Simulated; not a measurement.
# Cl6In6B2C2, PBE: a self-consistent calculation at fixed positions

Program: an electronic-structure code (development build), plane waves with its own PAW datasets. The cell is a known structure type with other elements put in, then strained and with its atoms displaced. It was generated, and needn't be a real material.

## Input

Lengths are in Å, energies in eV and positions fractional. Keys for the starting density, mixing and convergence are left out.

```yaml
crystal:
  lattice:
    - [8.359175, -0.271313, 0.130718]
    - [-0.128394, 3.710894, -0.030931]
    - [-1.989477, -0.018318, 10.658904]
  atoms:
    - { symbol: Cl, position: [0.65812, 0.75494, 0.598556] }
    - { symbol: Cl, position: [0.355783, 0.23996, 0.404508] }
    - { symbol: In, position: [0.292277, 0.767355, 0.593114] }
    - { symbol: In, position: [0.717547, 0.22518, 0.399576] }
    - { symbol: Cl, position: [0.081957, 0.230661, 0.143397] }
    - { symbol: Cl, position: [0.917434, 0.718813, 0.876563] }
    - { symbol: In, position: [0.620556, 0.26479, 0.804871] }
    - { symbol: In, position: [0.393362, 0.756444, 0.203687] }
    - { symbol: Cl, position: [0.045304, 0.247753, 0.623253] }
    - { symbol: Cl, position: [0.966125, 0.769854, 0.369167] }
    - { symbol: In, position: [0.20225, 0.270342, 0.894499] }
    - { symbol: In, position: [0.784394, 0.759257, 0.105988] }
    - { symbol: B, position: [0.518868, 0.206585, 0.039296] }
    - { symbol: B, position: [0.47734, 0.771773, 0.950664] }
    - { symbol: C, position: [0.396329, 0.740862, 0.811126] }
    - { symbol: C, position: [0.589085, 0.301342, 0.171399] }
kpoints:
  mp_grid: { grid: [3, 5, 2], shift: [0.0, 0.0, 0.0] }
magnetization:
  spin_polarized: false
scf:
  occupations: { method: fermi_dirac }
  lower_state_search: "off"
hamiltonian:
  pseudopotentials: { kind: paw }
  xc: pbe
basis:
  ecutwfc: 420
```

## Result

- Free energy: -40876.9927 eV per cell, -2554.8120 eV per atom (its zero depends on the PAW datasets)
- Energy extrapolated to zero smearing: -40876.8619 eV per cell
- Valence electrons: 134
- k-points at the start of the run: 16
- Spin: not polarised

Electrons near each atom are the smooth valence density's integral over a sphere (radii in Å: Cl 1.28, In 1.40, B 1.15, C 1.06). The spheres may overlap, only waves up to 11 Å⁻¹ are summed, and the values aren't ionic charges.

| Atom | Electrons |
|---|---|
| Cl 1 | 6.17 |
| Cl 2 | 6.17 |
| In 3 | 11.23 |
| In 4 | 11.24 |
| Cl 5 | 6.14 |
| Cl 6 | 6.16 |
| In 7 | 11.28 |
| In 8 | 11.29 |
| Cl 9 | 6.15 |
| Cl 10 | 6.16 |
| In 11 | 11.24 |
| In 12 | 11.26 |
| B 13 | 3.10 |
| B 14 | 2.95 |
| C 15 | 3.66 |
| C 16 | 3.76 |

Long-wave Fourier components of the smooth valence density, as its integral over the cell times exp(-iG·r), in electrons:

| h k l | d, Å | Re | Im |
|---|---|---|---|
| 0 0 1 | 10.688 | 4.21 | -1.04 |
| 1 0 0 | 8.226 | -12.6 | 0.77 |
| 1 0 -1 | 7.125 | -7.18 | 1.05 |
| 1 0 1 | 6.045 | 8.42 | 1.67 |
| 0 0 2 | 5.344 | -2.65 | 1.05 |
| 1 0 -2 | 4.872 | 12.1 | -1.08 |
| 1 0 2 | 4.172 | 4.25 | 1.08 |
| 2 0 0 | 4.113 | -13.7 | -0.71 |
| 2 0 -1 | 4.076 | -9.00 | -0.18 |
| 0 1 0 | 3.704 | 1.63 | 0.20 |
| 2 0 1 | 3.639 | 19.6 | -3.69 |
| 2 0 -2 | 3.563 | -12.7 | 0.55 |
| 0 0 3 | 3.563 | -18.0 | 2.45 |
| 0 1 -1 | 3.517 | -9.39 | 2.80 |

This state isn't known to be the ground state.
